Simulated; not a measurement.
# Ga4Mn2Co2, r2SCAN +U: a self-consistent calculation at fixed positions

Program: an electronic-structure code (development build), plane waves with its own PAW datasets. The cell is strained, with displaced atoms. It was generated, and needn't be a real material.

## Input

Lengths are in Å, energies in eV and positions fractional. Keys for the starting density, mixing and convergence are left out.

```yaml
crystal:
  lattice:
    - [-2.897476, -0.010224, 2.884736]
    - [2.885001, -0.000963, 2.872262]
    - [0.009261, 5.825549, -0.011186]
  atoms:
    - { symbol: Ga, position: [0.067733, 0.484306, 0.231141] }
    - { symbol: Ga, position: [0.518901, 0.013439, 0.755644] }
    - { symbol: Ga, position: [0.996939, 0.489966, 0.763604] }
    - { symbol: Ga, position: [0.476583, 0.988846, 0.230988] }
    - { symbol: Mn, position: [0.988559, 0.014062, 0.499369] }
    - { symbol: Mn, position: [0.462294, 0.505486, 0.006257] }
    - { symbol: Co, position: [0.012182, 0.965607, 0.004079] }
    - { symbol: Co, position: [0.519628, 0.489065, 0.471324] }
kpoints:
  mp_grid: { grid: [5, 5, 3], shift: [0.5, 0.0, 0.5] }
magnetization:
  spin_polarized: false
scf:
  occupations: { method: fermi_dirac }
  lower_state_search: "off"
hamiltonian:
  pseudopotentials: { kind: paw }
  xc: r2scan
  hubbard:
    projectors: all-electron-ortho-atomic
    sites:
      - { species: Co, l: d, u: 4.35, j: 0.65 }
      - { species: Mn, l: d, u: 4.25, j: 0.62 }
basis:
  ecutwfc: 500
```

## Result

- Free energy: -33217.1231 eV per cell, -4152.1404 eV per atom (its zero depends on the PAW datasets)
- Energy extrapolated to zero smearing: -33217.0487 eV per cell
- Valence electrons: 116
- k-points at the start of the run: 38
- Spin: not polarised

Electrons near each atom are the smooth valence density's integral over a sphere (radii in Å: Ga 1.40, Mn 1.40, Co 1.39). The spheres may overlap, only waves up to 11 Å⁻¹ are summed, and the values aren't ionic charges.

| Atom | Electrons |
|---|---|
| Ga 1 | 12.88 |
| Ga 2 | 12.41 |
| Ga 3 | 12.46 |
| Ga 4 | 12.67 |
| Mn 5 | 14.69 |
| Mn 6 | 15.17 |
| Co 7 | 17.22 |
| Co 8 | 16.98 |

Eigenvalues of the Hubbard occupation matrices (for one spin):

- Mn 5 3d: 0.20 0.52 0.55 0.86 0.87
- Mn 6 3d: 0.25 0.26 0.84 0.85 0.85
- Co 7 3d: 0.77 0.79 0.84 0.85 0.86
- Co 8 3d: 0.72 0.73 0.86 0.87 0.89

Long-wave Fourier components of the smooth valence density, as its integral over the cell times exp(-iG·r), in electrons:

| h k l | d, Å | Re | Im |
|---|---|---|---|
| 0 0 1 | 5.825 | 4.43 | -3.70 |
| 1 0 0 | 4.089 | -0.39 | -5.79 |
| 0 1 0 | 4.071 | -0.36 | -0.39 |
| 1 0 -1 | 3.354 | 11.4 | -9.98 |
| 1 0 1 | 3.339 | -1.60 | -3.47 |
| 0 1 -1 | 3.338 | 2.48 | 2.61 |
| 0 1 1 | 3.336 | 4.61 | 7.56 |
| 0 0 2 | 2.913 | 9.61 | 0.96 |
| 1 -1 0 | 2.891 | 9.74 | 2.93 |
| 1 1 0 | 2.878 | 10.3 | 5.00 |
| 1 -1 -1 | 2.593 | -5.65 | 4.28 |
| 1 -1 1 | 2.587 | -0.66 | -3.67 |
| 1 1 -1 | 2.585 | -2.85 | 7.78 |
| 1 1 1 | 2.577 | -3.08 | 1.12 |

A later search on this cell and these settings reached a state 40 meV per atom lower, so the state above isn't the ground state.
